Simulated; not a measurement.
# Ba4Sb4Li4, PBE: a self-consistent calculation at fixed positions

Program: an electronic-structure code (development build), plane waves with its own PAW datasets. The cell is disordered. It was generated, and needn't be a real material.

## Input

Lengths are in Å, energies in eV and positions fractional. Keys for the starting density, mixing and convergence are left out.

```yaml
crystal:
  lattice:
    - [6.661245, -2.061402, 0.351217]
    - [0.823032, 7.018217, -0.322343]
    - [-1.211991, -0.519135, 7.783991]
  atoms:
    - { symbol: Ba, position: [0.569564, 0.15323, 0.720202] }
    - { symbol: Ba, position: [0.695389, 0.454356, 0.368398] }
    - { symbol: Ba, position: [0.27155, 0.01151, 0.073542] }
    - { symbol: Ba, position: [0.798804, 0.675593, 0.88044] }
    - { symbol: Sb, position: [0.592649, 0.890312, 0.348411] }
    - { symbol: Sb, position: [0.227338, 0.421656, 0.763102] }
    - { symbol: Sb, position: [0.169484, 0.437417, 0.401626] }
    - { symbol: Sb, position: [0.975627, 0.329042, 0.053748] }
    - { symbol: Li, position: [0.00275, 0.05209, 0.720882] }
    - { symbol: Li, position: [0.410691, 0.596602, 0.08471] }
    - { symbol: Li, position: [0.216598, 0.774451, 0.652017] }
    - { symbol: Li, position: [0.990731, 0.045312, 0.376529] }
kpoints:
  mp_grid: { grid: [3, 3, 3], shift: [0.0, 0.0, 0.0] }
magnetization:
  spin_polarized: false
scf:
  occupations: { method: fermi_dirac, width: 0.0806 }
  lower_state_search: "off"
hamiltonian:
  pseudopotentials: { kind: paw }
  xc: pbe
basis:
  ecutwfc: 420
```

## Result

- Free energy: -50558.2623 eV per cell, -4213.1885 eV per atom (its zero depends on the PAW datasets)
- Energy extrapolated to zero smearing: -50558.1847 eV per cell
- Valence electrons: 112
- k-points at the start of the run: 14
- Spin: not polarised

Electrons near each atom are the smooth valence density's integral over a sphere (radii in Å: Ba 1.40, Sb 1.40, Li 1.40). The spheres may overlap, only waves up to 11 Å⁻¹ are summed, and the values aren't ionic charges.

| Atom | Electrons |
|---|---|
| Ba 1 | 7.43 |
| Ba 2 | 7.41 |
| Ba 3 | 7.42 |
| Ba 4 | 7.39 |
| Sb 5 | 13.17 |
| Sb 6 | 13.15 |
| Sb 7 | 13.15 |
| Sb 8 | 13.16 |
| Li 9 | 2.66 |
| Li 10 | 2.64 |
| Li 11 | 2.64 |
| Li 12 | 2.57 |

Long-wave Fourier components of the smooth valence density, as the integral over the cell of the density times exp(-iG·r), in electrons:

| h k l | d, Å | Re | Im |
|---|---|---|---|
| 0 0 1 | 7.788 | -0.51 | -4.47 |
| 0 1 0 | 6.879 | -15.7 | -14.4 |
| 1 0 0 | 6.825 | 5.52 | -9.03 |
| 0 1 -1 | 5.573 | -3.91 | -0.17 |
| 1 0 -1 | 5.419 | 3.80 | -2.67 |
| 1 -1 0 | 5.405 | -6.19 | 27.3 |
| 1 0 1 | 4.888 | 19.8 | 2.38 |
| 0 1 1 | 4.820 | 4.83 | -9.62 |
| 1 -1 1 | 4.508 | 8.84 | -2.23 |
| 1 1 0 | 4.430 | -26.8 | -2.51 |
| 1 -1 -1 | 4.375 | -8.14 | -14.3 |
| 1 1 -1 | 4.148 | 20.8 | -21.1 |
| 0 0 2 | 3.894 | -5.60 | 17.4 |
| 0 1 -2 | 3.622 | 5.64 | 6.97 |

This state isn't known to be the ground state.
